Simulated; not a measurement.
# LuCl3, a composed functional: a self-consistent calculation at fixed positions

Program: an electronic-structure code (development build), plane waves with its own PAW datasets. The cell is a known structure type with other elements put in, at an estimated volume. It was generated, and needn't be a real material.

## Input

Lengths are in Å, energies in eV and positions fractional. Keys for the starting density, mixing and convergence are left out.

```yaml
crystal:
  lattice:
    - [4.640416, 0.0, 0.0]
    - [0.0, 4.640416, 0.0]
    - [0.0, 0.0, 4.640416]
  atoms:
    - { symbol: Lu, position: [0.0, 0.0, 0.0] }
    - { symbol: Cl, position: [0.0, 0.5, 0.5] }
    - { symbol: Cl, position: [0.5, 0.0, 0.5] }
    - { symbol: Cl, position: [0.5, 0.5, 0.0] }
kpoints:
  mp_grid: { grid: [4, 4, 4], shift: [0.0, 0.0, 0.0] }
magnetization:
  spin_polarized: false
scf:
  occupations: { method: fermi_dirac, width: 0.0227 }
  lower_state_search: "off"
hamiltonian:
  pseudopotentials: { kind: paw }
  xc: { exchange: { rpw86: 0.79, slater: 0.21 }, correlation: lyp }
basis:
  ecutwfc: 420
```

## Result

- Free energy: -17959.6524 eV per cell, -4489.9131 eV per atom (its zero depends on the PAW datasets)
- Energy extrapolated to zero smearing: -17959.6524 eV per cell
- Valence electrons: 46
- k-points at the start of the run: 10
- Spin: not polarised

Electrons near each atom are the smooth valence density's integral over a sphere (radii in Å: Lu 1.40, Cl 1.28). The spheres may overlap, only waves up to 11 Å⁻¹ are summed, and the values aren't ionic charges.

| Atom | Electrons |
|---|---|
| Lu 1 | 22.31 |
| Cl 2 | 6.15 |
| Cl 3 | 6.15 |
| Cl 4 | 6.15 |

Long-wave Fourier components of the smooth valence density, as its integral over the cell times exp(-iG·r), in electrons:

| h k l | d, Å | Re | Im |
|---|---|---|---|
| 0 0 1 | 4.640 | 14.9 | 0.00 |
| 0 1 0 | 4.640 | 14.9 | 0.00 |
| 1 0 0 | 4.640 | 14.9 | 0.00 |
| 0 1 1 | 3.281 | 13.9 | 0.00 |
| 0 1 -1 | 3.281 | 13.9 | 0.00 |
| 1 0 1 | 3.281 | 13.9 | 0.00 |
| 1 0 -1 | 3.281 | 13.9 | 0.00 |
| 1 1 0 | 3.281 | 13.9 | 0.00 |
| 1 -1 0 | 3.281 | 13.9 | 0.00 |
| 1 1 1 | 2.679 | 24.8 | 0.00 |
| 1 1 -1 | 2.679 | 24.8 | 0.00 |
| 1 -1 1 | 2.679 | 24.8 | 0.00 |
| 1 -1 -1 | 2.679 | 24.8 | 0.00 |
| 0 0 2 | 2.320 | 20.8 | 0.00 |

This state isn't known to be the ground state.
